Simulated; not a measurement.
# Be3F4, a composed functional: a self-consistent calculation at fixed positions

Program: an electronic-structure code (development build), plane waves with its own PAW datasets. The cell is a known structure type with other elements put in, then strained and with its atoms displaced. It was generated, and needn't be a real material.

## Input

Lengths are in Å, energies in eV and positions fractional. Keys for the starting density, mixing and convergence are left out.

```yaml
crystal:
  lattice:
    - [0.033535, 3.10112, 0.055856]
    - [3.231114, 0.033535, 0.064349]
    - [1.528388, 1.477109, -5.199729]
  atoms:
    - { symbol: Be, position: [0.352569, 0.386234, 0.308629] }
    - { symbol: Be, position: [0.664444, 0.666885, 0.699221] }
    - { symbol: F, position: [0.021165, 0.500123, 0.991661] }
    - { symbol: F, position: [0.521392, 0.970529, 0.98893] }
    - { symbol: Be, position: [0.996438, 0.081296, 0.983218] }
    - { symbol: F, position: [0.123378, 0.161382, 0.704457] }
    - { symbol: F, position: [0.848629, 0.81629, 0.325607] }
kpoints:
  mp_grid: { grid: [4, 4, 2], shift: [0, 0, 0] }
magnetization:
  spin_polarized: false
scf:
  occupations: { method: gaussian, width: 0.041 }
hamiltonian:
  pseudopotentials: { kind: paw }
  xc:
    exchange: pbe
    correlation: pbe
    exx: { coeff: 0.482, omega: 0.176 }
basis:
  ecutwfc: 420
```

## Result

The hybrid ran on the mesh above. Its free energy and density were then corrected to a 6×6×4 mesh, by adding the change that a PBE run showed between the two meshes.

- Free energy: -3506.3913 eV per cell, -500.9130 eV per atom (its zero depends on the PAW datasets)
- Valence electrons: 34
- k-points at the start of the run: 20
- Spin: not polarised

Electrons near each atom are the smooth valence density's integral over a sphere (radii in Å: Be 1.31, F 0.96). The spheres may overlap, only waves up to 11 Å⁻¹ are summed, and the values aren't ionic charges.

| Atom | Electrons |
|---|---|
| Be 1 | 1.43 |
| Be 2 | 1.51 |
| F 3 | 6.99 |
| F 4 | 6.97 |
| Be 5 | 7.80 |
| F 6 | 6.92 |
| F 7 | 6.81 |

Long-wave Fourier components of the smooth valence density, as its integral over the cell times exp(-iG·r), in electrons:

| h k l | d, Å | Re | Im |
|---|---|---|---|
| 0 0 1 | 5.254 | 8.44 | 1.34 |
| 0 1 0 | 3.121 | 5.12 | 1.09 |
| 0 1 1 | 3.053 | 6.97 | 0.73 |
| 1 0 0 | 3.001 | 7.05 | 0.62 |
| 1 0 1 | 2.945 | 5.21 | 0.04 |
| 0 0 2 | 2.627 | 2.90 | 2.77 |
| 0 1 -1 | 2.422 | -8.98 | -0.98 |
| 1 0 -1 | 2.362 | -8.24 | -1.57 |
| 0 1 2 | 2.329 | -8.55 | 2.02 |
| 1 0 2 | 2.282 | -8.72 | 0.89 |
| 1 1 1 | 2.259 | 0.26 | 0.34 |
| 1 -1 0 | 2.214 | 0.18 | 2.27 |
| 1 1 0 | 2.116 | -11.5 | -0.29 |
| 1 -1 1 | 2.042 | -12.8 | 1.91 |

This state isn't known to be the ground state.
